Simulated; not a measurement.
# Ba2F2Zn2Sb2, PBE: a self-consistent calculation at fixed positions

Program: an electronic-structure code (development build), plane waves with its own PAW datasets. The cell is strained, with displaced atoms. It was generated, and needn't be a real material.

## Input

Lengths are in Å, energies in eV and positions fractional. Keys for the starting density, mixing and convergence are left out.

```yaml
crystal:
  lattice:
    - [4.472289, 0.000419, 0.172401]
    - [0.000419, 4.568865, -0.023256]
    - [0.379847, -0.05124, 9.881832]
  atoms:
    - { symbol: Ba, position: [0.730917, 0.747416, 0.361613] }
    - { symbol: Ba, position: [0.255469, 0.237629, 0.646767] }
    - { symbol: F, position: [0.221653, 0.751851, 0.511009] }
    - { symbol: F, position: [0.724957, 0.242882, 0.498822] }
    - { symbol: Zn, position: [0.247834, 0.736233, 0.006621] }
    - { symbol: Zn, position: [0.750143, 0.247207, 0.997582] }
    - { symbol: Sb, position: [0.26759, 0.257634, 0.151341] }
    - { symbol: Sb, position: [0.741462, 0.739037, 0.843035] }
kpoints:
  mp_grid: { grid: [4, 4, 2], shift: [0.5, 0.0, 0.5] }
magnetization:
  spin_polarized: false
scf:
  occupations: { method: fermi_dirac }
  lower_state_search: "off"
hamiltonian:
  pseudopotentials: { kind: paw }
  xc: pbe
basis:
  ecutwfc: 420
```

## Result

- Free energy: -33131.3795 eV per cell, -4141.4224 eV per atom (its zero depends on the PAW datasets)
- Energy extrapolated to zero smearing: -33131.3672 eV per cell
- Valence electrons: 88
- k-points at the start of the run: 16
- Spin: not polarised

Electrons near each atom are the smooth valence density's integral over a sphere (radii in Å: Ba 1.40, F 0.96, Zn 1.40, Sb 1.40). The spheres may overlap, only waves up to 11 Å⁻¹ are summed, and the values aren't ionic charges.

| Atom | Electrons |
|---|---|
| Ba 1 | 7.35 |
| Ba 2 | 7.37 |
| F 3 | 6.70 |
| F 4 | 6.71 |
| Zn 5 | 11.22 |
| Zn 6 | 11.24 |
| Sb 7 | 13.26 |
| Sb 8 | 13.22 |

Long-wave Fourier components of the smooth valence density, as its integral over the cell times exp(-iG·r), in electrons:

| h k l | d, Å | Re | Im |
|---|---|---|---|
| 0 0 1 | 9.860 | 14.4 | 0.71 |
| 0 0 2 | 4.930 | 21.9 | -1.51 |
| 0 1 0 | 4.569 | -1.35 | -0.03 |
| 1 0 0 | 4.462 | -2.48 | 0.02 |
| 1 0 1 | 4.188 | -10.6 | 0.43 |
| 0 1 -1 | 4.162 | 8.02 | -0.83 |
| 0 1 1 | 4.129 | -11.9 | -0.35 |
| 1 0 -1 | 3.953 | 9.50 | -1.39 |
| 1 0 2 | 3.443 | -27.8 | -0.10 |
| 0 1 -2 | 3.368 | 24.4 | 0.18 |
| 0 1 2 | 3.334 | -24.0 | -0.79 |
| 0 0 3 | 3.287 | -5.25 | -1.19 |
| 1 1 0 | 3.193 | 2.44 | 2.77 |
| 1 -1 0 | 3.191 | -2.35 | -1.68 |

This state isn't known to be the ground state.
